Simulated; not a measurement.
# OH, r2SCAN: a self-consistent calculation at fixed positions

Program: an electronic-structure code (development build), plane waves with its own PAW datasets. The system is an isolated atom, molecule or cluster in a periodic box.

## Input

Lengths are in Å, energies in eV and positions fractional. Keys for the starting density, mixing and convergence are left out.

```yaml
crystal:
  lattice:
    - [10.762686, 0.0, 0.0]
    - [0.0, 11.82812, 0.0]
    - [0.0, 0.0, 10.957871]
  atoms:
    - { symbol: O, position: [0.657608, 0.312683, 0.824388] }
    - { symbol: H, position: [0.674608, 0.240252, 0.763541] }
kpoints:
  mp_grid: { grid: [1, 1, 1], shift: [0.0, 0.0, 0.0] }
magnetization:
  spin_polarized: false
scf:
  occupations: { method: gaussian, width: 0.0658 }
  lower_state_search: "off"
hamiltonian:
  pseudopotentials: { kind: paw }
  xc: r2scan
basis:
  ecutwfc: 500
```

## Result

- Free energy: -580.0110 eV per cell, -290.0055 eV per atom (its zero depends on the PAW datasets)
- Energy extrapolated to zero smearing: -579.9814 eV per cell
- Valence electrons: 7
- k-points at the start of the run: 1
- Spin: not polarised

Electrons near each atom are the smooth valence density's integral over a sphere (radii in Å: O 0.95, H 0.66). The spheres may overlap, only waves up to 11 Å⁻¹ are summed, and the values aren't ionic charges.

| Atom | Electrons |
|---|---|
| O 1 | 5.38 |
| H 2 | 0.77 |

Long-wave Fourier components of the smooth valence density, as its integral over the cell times exp(-iG·r), in electrons:

| h k l | d, Å | Re | Im |
|---|---|---|---|
| 0 1 0 | 11.828 | -2.32 | -6.35 |
| 0 0 1 | 10.958 | 2.82 | 6.13 |
| 1 0 0 | 10.763 | -3.66 | 5.70 |
| 0 1 1 | 8.039 | 4.55 | -4.56 |
| 0 1 -1 | 8.039 | -6.59 | -0.53 |
| 1 1 0 | 7.960 | 6.42 | 1.43 |
| 1 -1 0 | 7.960 | -3.95 | -5.20 |
| 1 0 1 | 7.678 | -6.50 | -0.91 |
| 1 0 -1 | 7.678 | 3.51 | 5.49 |
| 1 1 1 | 6.440 | 1.34 | 6.14 |
| 1 1 -1 | 6.440 | 3.89 | -5.10 |
| 1 -1 1 | 6.440 | 3.01 | -5.65 |
| 1 -1 -1 | 6.440 | -6.07 | 1.31 |
| 0 2 0 | 5.914 | -4.65 | 3.98 |

This state isn't known to be the ground state.
